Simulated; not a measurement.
# S4Li2Fe2, r2SCAN: a self-consistent calculation at fixed positions

Program: an electronic-structure code (development build), plane waves with its own PAW datasets. The cell is a known structure type with other elements put in, at an estimated volume. It was generated, and needn't be a real material.

## Input

Lengths are in Å, energies in eV and positions fractional. Keys for the starting density, mixing and convergence are left out.

```yaml
crystal:
  lattice:
    - [1.65710115, 2.87018811, 0.0]
    - [-1.65710115, 2.87018811, 6.01807754]
    - [3.3142023, 0.0, 6.01807754]
  atoms:
    - { symbol: S, position: [0.3825, 0.2842, 0.9508] }
    - { symbol: S, position: [0.8825, 0.7842, 0.4508] }
    - { symbol: S, position: [0.1175, 0.2158, 0.5492] }
    - { symbol: S, position: [0.6175, 0.7158, 0.0492] }
    - { symbol: Li, position: [0.25, 0.75, 0.75] }
    - { symbol: Li, position: [0.75, 0.25, 0.25] }
    - { symbol: Fe, position: [0.0, 0.0, 0.0], spin: 4.0 }
    - { symbol: Fe, position: [0.5, 0.5, 0.5], spin: -4.0 }
kpoints:
  mp_grid: { grid: [6, 4, 4], shift: [0.0, 0.0, 0.0] }
magnetization:
  spin_polarized: true
scf:
  occupations: { method: fermi_dirac, width: 0.1323 }
hamiltonian:
  pseudopotentials: { kind: paw }
  xc: r2scan
basis:
  ecutwfc: 500
```

## Result

- Free energy: -13011.7223 eV per cell, -1626.4653 eV per atom (its zero depends on the PAW datasets)
- Energy extrapolated to zero smearing: -13011.6212 eV per cell
- Valence electrons: 62
- k-points at the start of the run: 52
- Spin: collinear
- Total spin moment of the cell: about 0.0 μB

Electrons near each atom are the smooth valence density's integral over a sphere (radii in Å: S 1.32, Li 1.40, Fe 1.40). The spheres may overlap, only waves up to 11 Å⁻¹ are summed, and the values aren't ionic charges. The spin moments are the program's own, from other spheres that don't overlap.

| Atom | Electrons | Spin moment, μB |
|---|---|---|
| S 1 | 5.52 | 0.06 |
| S 2 | 5.52 | -0.06 |
| S 3 | 5.52 | -0.06 |
| S 4 | 5.52 | 0.06 |
| Li 5 | 2.99 | 0.00 |
| Li 6 | 2.99 | 0.00 |
| Fe 7 | 15.60 | 3.46 |
| Fe 8 | 15.60 | -3.46 |

Long-wave Fourier components of the smooth valence density, as its integral over the cell times exp(-iG·r), in electrons:

| h k l | d, Å | Re | Im |
|---|---|---|---|
| 0 1 1 | 6.018 | 25.6 | 0.00 |
| 0 2 2 | 3.009 | 15.8 | 0.00 |
| 1 0 1 | 2.870 | 20.7 | 0.00 |
| 1 1 0 | 2.870 | 20.7 | 0.00 |
| 0 1 -1 | 2.870 | 20.7 | 0.00 |
| 1 0 -1 | 2.591 | 10.0 | 0.00 |
| 1 1 2 | 2.591 | 10.0 | 0.00 |
| 1 2 1 | 2.591 | 23.6 | 0.00 |
| 1 -1 0 | 2.591 | 23.6 | 0.00 |
| 0 0 2 | 2.591 | 23.6 | 0.00 |
| 0 2 0 | 2.591 | 10.0 | 0.00 |
| 1 -2 -1 | 2.077 | 22.8 | 0.00 |
| 1 2 3 | 2.077 | 21.6 | 0.00 |
| 1 3 2 | 2.077 | 22.8 | 0.00 |

This state isn't known to be the ground state.
